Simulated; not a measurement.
# YSbNi, a composed functional: a self-consistent calculation at fixed positions

Program: an electronic-structure code (development build), plane waves with its own PAW datasets. The cell matches entry 1523479 of the Crystallography Open Database, at 1.000 times its volume per atom.

## Input

Lengths are in Å, energies in eV and positions fractional. Keys for the starting density, mixing and convergence are left out.

```yaml
crystal:
  lattice:
    - [0.0, 3.15628, 3.15628]
    - [3.15628, 0.0, 3.15628]
    - [3.15628, 3.15628, 0.0]
  atoms:
    - { symbol: "Y", position: [0.5, 0.5, 0.5] }
    - { symbol: Sb, position: [0.0, 0.0, 0.0] }
    - { symbol: Ni, position: [0.25, 0.25, 0.25] }
kpoints:
  mp_grid: { grid: [3, 3, 3], shift: [0, 0, 0] }
magnetization:
  spin_polarized: false
scf:
  occupations: { method: gaussian, width: 0.0107 }
hamiltonian:
  pseudopotentials: { kind: paw }
  xc: { exchange: pbe, correlation: pbe, exx: { coeff: 0.231 } }
basis:
  ecutwfc: 420
```

## Result

The hybrid ran on the mesh above. Its free energy and density were then corrected to a 5×5×5 mesh, by adding the change that a PBE run showed between the two meshes.

- Free energy: -16179.4673 eV per cell, -5393.1558 eV per atom (its zero depends on the PAW datasets)
- Valence electrons: 44
- k-points at the start of the run: 4
- Spin: not polarised

Electrons near each atom are the smooth valence density's integral over a sphere (radii in Å: Y 1.40, Sb 1.40, Ni 1.38). The spheres may overlap, only waves up to 11 Å⁻¹ are summed, and the values aren't ionic charges.

| Atom | Electrons |
|---|---|
| Y 1 | 8.97 |
| Sb 2 | 13.28 |
| Ni 3 | 17.86 |

Long-wave Fourier components of the smooth valence density, as its integral over the cell times exp(-iG·r), in electrons:

| h k l | d, Å | Re | Im |
|---|---|---|---|
| 0 0 1 | 3.645 | 3.91 | -14.9 |
| 0 1 0 | 3.645 | 3.91 | -14.9 |
| 1 0 0 | 3.645 | 3.91 | -14.9 |
| 1 1 1 | 3.645 | 3.91 | 14.9 |
| 0 1 1 | 3.156 | 0.76 | 0.00 |
| 1 0 1 | 3.156 | 0.76 | 0.00 |
| 1 1 0 | 3.156 | 0.76 | 0.00 |
| 0 1 -1 | 2.232 | 21.5 | 0.00 |
| 1 0 -1 | 2.232 | 21.5 | 0.00 |
| 1 1 2 | 2.232 | 21.5 | 0.00 |
| 1 2 1 | 2.232 | 21.5 | 0.00 |
| 1 -1 0 | 2.232 | 21.5 | 0.00 |
| 2 1 1 | 2.232 | 21.5 | 0.00 |
| 0 1 2 | 1.903 | 2.91 | 10.0 |

This state isn't known to be the ground state.
